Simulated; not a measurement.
# TlCd4Pt3, a composed functional: a self-consistent calculation at fixed positions

Program: an electronic-structure code (development build), plane waves with its own PAW datasets. The cell is a known structure type with other elements put in, at an estimated volume. It was generated, and needn't be a real material.

## Input

Lengths are in Å, energies in eV and positions fractional. Keys for the starting density, mixing and convergence are left out.

```yaml
crystal:
  lattice:
    - [4.177627, 0.0, 0.0]
    - [0.0, 4.177627, 0.0]
    - [0.0, 0.0, 10.016462]
  atoms:
    - { symbol: Tl, position: [0.0, 0.0, 0.5] }
    - { symbol: Cd, position: [0.0, 0.5, 0.16323] }
    - { symbol: Cd, position: [0.5, 0.0, 0.16323] }
    - { symbol: Cd, position: [0.0, 0.5, 0.83677] }
    - { symbol: Cd, position: [0.5, 0.0, 0.83677] }
    - { symbol: Pt, position: [0.5, 0.5, 0.3015] }
    - { symbol: Pt, position: [0.5, 0.5, 0.6985] }
    - { symbol: Pt, position: [0.0, 0.0, 0.0] }
kpoints:
  mp_grid: { grid: [4, 4, 2], shift: [0.0, 0.0, 0.0] }
magnetization:
  spin_polarized: false
scf:
  occupations: { method: methfessel_paxton, width: 0.0404 }
  lower_state_search: "off"
hamiltonian:
  pseudopotentials: { kind: paw }
  xc: { exchange: r2scan, correlation: pbesol }
basis:
  ecutwfc: 500
```

## Result

- Free energy: -82230.6571 eV per cell, -10278.8321 eV per atom (its zero depends on the PAW datasets)
- Energy extrapolated to zero smearing: -82230.6569 eV per cell
- Valence electrons: 147
- k-points at the start of the run: 12
- Spin: not polarised

Electrons near each atom are the smooth valence density's integral over a sphere (radii in Å: Tl 1.40, Cd 1.40, Pt 1.40). The spheres may overlap, only waves up to 11 Å⁻¹ are summed, and the values aren't ionic charges.

| Atom | Electrons |
|---|---|
| Tl 1 | 11.11 |
| Cd 2 | 19.10 |
| Cd 3 | 19.10 |
| Cd 4 | 19.10 |
| Cd 5 | 19.10 |
| Pt 6 | 17.18 |
| Pt 7 | 17.18 |
| Pt 8 | 17.29 |

Long-wave Fourier components of the smooth valence density, as its integral over the cell times exp(-iG·r), in electrons:

| h k l | d, Å | Re | Im |
|---|---|---|---|
| 0 0 1 | 10.017 | 33.9 | 0.00 |
| 0 0 2 | 5.008 | -30.4 | 0.00 |
| 0 1 0 | 4.178 | -4.75 | 0.00 |
| 1 0 0 | 4.178 | -4.75 | 0.00 |
| 0 1 1 | 3.856 | 12.9 | 0.00 |
| 0 1 -1 | 3.856 | 12.9 | 0.00 |
| 1 0 1 | 3.856 | 12.9 | 0.00 |
| 1 0 -1 | 3.856 | 12.9 | 0.00 |
| 0 0 3 | 3.339 | -33.4 | 0.00 |
| 0 1 2 | 3.208 | 37.6 | 0.00 |
| 0 1 -2 | 3.208 | 37.6 | 0.00 |
| 1 0 2 | 3.208 | 37.6 | 0.00 |
| 1 0 -2 | 3.208 | 37.6 | 0.00 |
| 1 1 0 | 2.954 | -14.1 | 0.00 |

This state isn't known to be the ground state.
